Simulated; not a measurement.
# O2MnNa, a composed functional: a self-consistent calculation at fixed positions

Program: an electronic-structure code (development build), plane waves with its own PAW datasets. The cell is a known structure type with other elements put in, at an estimated volume. It was generated, and needn't be a real material.

## Input

Lengths are in Å, energies in eV and positions fractional. Keys for the starting density, mixing and convergence are left out.

```yaml
crystal:
  lattice:
    - [0.0, 2.895202, 0.0]
    - [2.697802, -1.447601, 0.0]
    - [-0.716046, 1.447601, -5.300446]
  atoms:
    - { symbol: O, position: [0.278, 0.761, 0.205] }
    - { symbol: O, position: [0.722, 0.239, 0.795] }
    - { symbol: Mn, position: [0.0, 0.0, 0.0], spin: 4.5 }
    - { symbol: Na, position: [0.5, 0.5, 0.5] }
kpoints:
  mp_grid: { grid: [4, 4, 2], shift: [0, 0, 0] }
magnetization:
  spin_polarized: true
scf:
  occupations: { method: fermi_dirac, width: 0.0173 }
hamiltonian:
  pseudopotentials: { kind: paw }
  xc: { preset: r2scan0, exx: 0.209 }
basis:
  ecutwfc: 500
```

## Result

The hybrid ran on the mesh above. Its free energy and density were then corrected to a 7×7×4 mesh, by adding the change that an r2SCAN run showed between the two meshes.

- Free energy: -6530.6471 eV per cell, -1632.6618 eV per atom (its zero depends on the PAW datasets)
- Valence electrons: 36
- k-points at the start of the run: 20
- Spin: collinear
- Total spin moment of the cell: about 4.0 μB

Electrons near each atom are the smooth valence density's integral over a sphere (radii in Å: O 0.95, Mn 1.40, Na 1.40). The spheres may overlap, only waves up to 11 Å⁻¹ are summed, and the values aren't ionic charges. The spin moments are the program's own, from other spheres that don't overlap.

| Atom | Electrons | Spin moment, μB |
|---|---|---|
| O 1 | 5.78 | 0.06 |
| O 2 | 5.78 | 0.06 |
| Mn 3 | 14.84 | 3.43 |
| Na 4 | 8.58 | 0.00 |

Long-wave Fourier components of the smooth valence density, as its integral over the cell times exp(-iG·r), in electrons:

| h k l | d, Å | Re | Im |
|---|---|---|---|
| 0 0 1 | 5.300 | 8.07 | 0.00 |
| 0 1 0 | 2.674 | 3.70 | 0.00 |
| 0 0 2 | 2.650 | 8.71 | 0.00 |
| 0 1 -1 | 2.527 | 7.81 | 0.00 |
| 1 0 0 | 2.512 | 1.54 | 0.00 |
| 1 -1 1 | 2.512 | 1.54 | 0.00 |
| 1 0 1 | 2.441 | 7.28 | 0.00 |
| 1 -1 0 | 2.441 | 7.28 | 0.00 |
| 0 1 1 | 2.268 | 21.2 | 0.00 |
| 1 0 -1 | 2.131 | 19.6 | 0.00 |
| 1 -1 2 | 2.131 | 19.6 | 0.00 |
| 0 1 -2 | 2.022 | -1.43 | 0.00 |
| 1 0 2 | 2.006 | -0.14 | 0.00 |
| 1 -1 -1 | 2.006 | -0.14 | 0.00 |

This state isn't known to be the ground state.
